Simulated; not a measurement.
# O2NaMn, LC-ωPBE: a self-consistent calculation at fixed positions

Program: an electronic-structure code (development build), plane waves with its own PAW datasets. The cell matches entry 1527918 of the Crystallography Open Database, at 1.013 times its volume per atom.

## Input

Lengths are in Å, energies in eV and positions fractional. Keys for the starting density, mixing and convergence are left out.

```yaml
crystal:
  lattice:
    - [2.82728282, 1.43623959, 0.0]
    - [2.82728282, -1.43623959, 0.0]
    - [2.2550468, 0.0, -5.33843224]
  atoms:
    - { symbol: O, position: [0.278, 0.278, 0.205] }
    - { symbol: O, position: [0.722, 0.722, 0.795] }
    - { symbol: Na, position: [0.5, 0.5, 0.5] }
    - { symbol: Mn, position: [0.0, 0.0, 0.0], spin: 4.5 }
kpoints:
  mp_grid: { grid: [7, 7, 4], shift: [0, 0, 0] }
magnetization:
  spin_polarized: true
scf:
  occupations: { method: fermi_dirac }
hamiltonian:
  pseudopotentials: { kind: paw }
  xc: lc_wpbe
basis:
  ecutwfc: 420
```

## Result

- Free energy: -6525.8469 eV per cell, -1631.4617 eV per atom (its zero depends on the PAW datasets)
- Energy extrapolated to zero smearing: -6525.8469 eV per cell
- Valence electrons: 36
- k-points at the start of the run: 60
- Spin: collinear
- Total spin moment of the cell: about 4.0 μB

Electrons near each atom are the smooth valence density's integral over a sphere (radii in Å: O 0.95, Na 1.40, Mn 1.40). The spheres may overlap, only waves up to 11 Å⁻¹ are summed, and the values aren't ionic charges. The spin moments are the program's own, from other spheres that don't overlap.

| Atom | Electrons | Spin moment, μB |
|---|---|---|
| O 1 | 5.74 | 0.06 |
| O 2 | 5.74 | 0.06 |
| Na 3 | 8.53 | 0.00 |
| Mn 4 | 14.74 | 3.36 |

Long-wave Fourier components of the smooth valence density, as its integral over the cell times exp(-iG·r), in electrons:

| h k l | d, Å | Re | Im |
|---|---|---|---|
| 0 0 1 | 5.338 | 8.08 | 0.00 |
| 1 1 1 | 2.811 | 3.88 | 0.00 |
| 0 0 2 | 2.669 | 8.72 | 0.00 |
| 1 1 0 | 2.604 | 7.87 | 0.00 |
| 0 1 0 | 2.515 | 1.52 | 0.00 |
| 1 0 0 | 2.515 | 1.52 | 0.00 |
| 0 1 1 | 2.461 | 7.29 | 0.00 |
| 1 0 1 | 2.461 | 7.29 | 0.00 |
| 1 1 2 | 2.385 | 22.0 | 0.00 |
| 0 1 -1 | 2.127 | 19.4 | 0.00 |
| 1 0 -1 | 2.127 | 19.4 | 0.00 |
| 1 1 -1 | 2.048 | -1.44 | 0.00 |
| 0 1 2 | 2.031 | -0.14 | 0.00 |
| 1 0 2 | 2.031 | -0.14 | 0.00 |

This state isn't known to be the ground state.
